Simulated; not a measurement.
# Sr2As6, HSE06: a self-consistent calculation at fixed positions

Program: an electronic-structure code (development build), plane waves with its own PAW datasets. The cell is a known structure type with other elements put in, at an estimated volume. It was generated, and needn't be a real material.

## Input

Lengths are in Å, energies in eV and positions fractional. Keys for the starting density, mixing and convergence are left out.

```yaml
crystal:
  lattice:
    - [5.947458, 0.0, 0.0]
    - [1.463497, 5.741522, 0.0]
    - [1.010133, 1.83724, 5.616639]
  atoms:
    - { symbol: Sr, position: [0.301, 0.378, 0.369] }
    - { symbol: Sr, position: [0.699, 0.622, 0.631] }
    - { symbol: As, position: [0.003, 0.2, 0.996] }
    - { symbol: As, position: [0.997, 0.8, 0.004] }
    - { symbol: As, position: [0.138, 0.814, 0.583] }
    - { symbol: As, position: [0.862, 0.186, 0.417] }
    - { symbol: As, position: [0.407, 0.206, 0.909] }
    - { symbol: As, position: [0.593, 0.794, 0.091] }
kpoints:
  mp_grid: { grid: [2, 2, 2], shift: [0, 0, 0] }
magnetization:
  spin_polarized: false
scf:
  occupations: { method: gaussian, width: 0.2796 }
hamiltonian:
  pseudopotentials: { kind: paw }
  xc: hse06
basis:
  ecutwfc: 420
```

## Result

The hybrid ran on the mesh above. Its free energy and density were then corrected to a 3×4×3 mesh, by adding the change that a PBE run showed between the two meshes.

- Free energy: -36241.9005 eV per cell, -4530.2376 eV per atom (its zero depends on the PAW datasets)
- Valence electrons: 110
- k-points at the start of the run: 8
- Spin: not polarised

Electrons near each atom are the smooth valence density's integral over a sphere (radii in Å: Sr 1.40, As 1.40). The spheres may overlap, only waves up to 11 Å⁻¹ are summed, and the values aren't ionic charges.

| Atom | Electrons |
|---|---|
| Sr 1 | 8.08 |
| Sr 2 | 8.08 |
| As 3 | 14.20 |
| As 4 | 14.20 |
| As 5 | 14.14 |
| As 6 | 14.14 |
| As 7 | 14.22 |
| As 8 | 14.22 |

Long-wave Fourier components of the smooth valence density, as the integral over the cell of the density times exp(-iG·r), in electrons:

| h k l | d, Å | Re | Im |
|---|---|---|---|
| 1 0 0 | 5.738 | 16.5 | 0.00 |
| 0 0 1 | 5.617 | 15.2 | 0.00 |
| 0 1 0 | 5.457 | 14.6 | 0.00 |
| 0 1 1 | 4.714 | 6.75 | 0.00 |
| 1 1 0 | 4.434 | 6.07 | 0.00 |
| 1 0 1 | 4.215 | 3.70 | 0.00 |
| 1 1 1 | 4.207 | -27.4 | 0.00 |
| 1 0 -1 | 3.839 | -11.2 | 0.00 |
| 1 -1 0 | 3.603 | 13.9 | 0.00 |
| 0 1 -1 | 3.419 | 12.9 | 0.00 |
| 1 -1 -1 | 3.258 | -8.89 | 0.00 |
| 1 1 -1 | 3.034 | -17.6 | 0.00 |
| 0 1 2 | 2.889 | 52.3 | 0.00 |
| 2 0 0 | 2.869 | 17.0 | 0.00 |

This state isn't known to be the ground state.
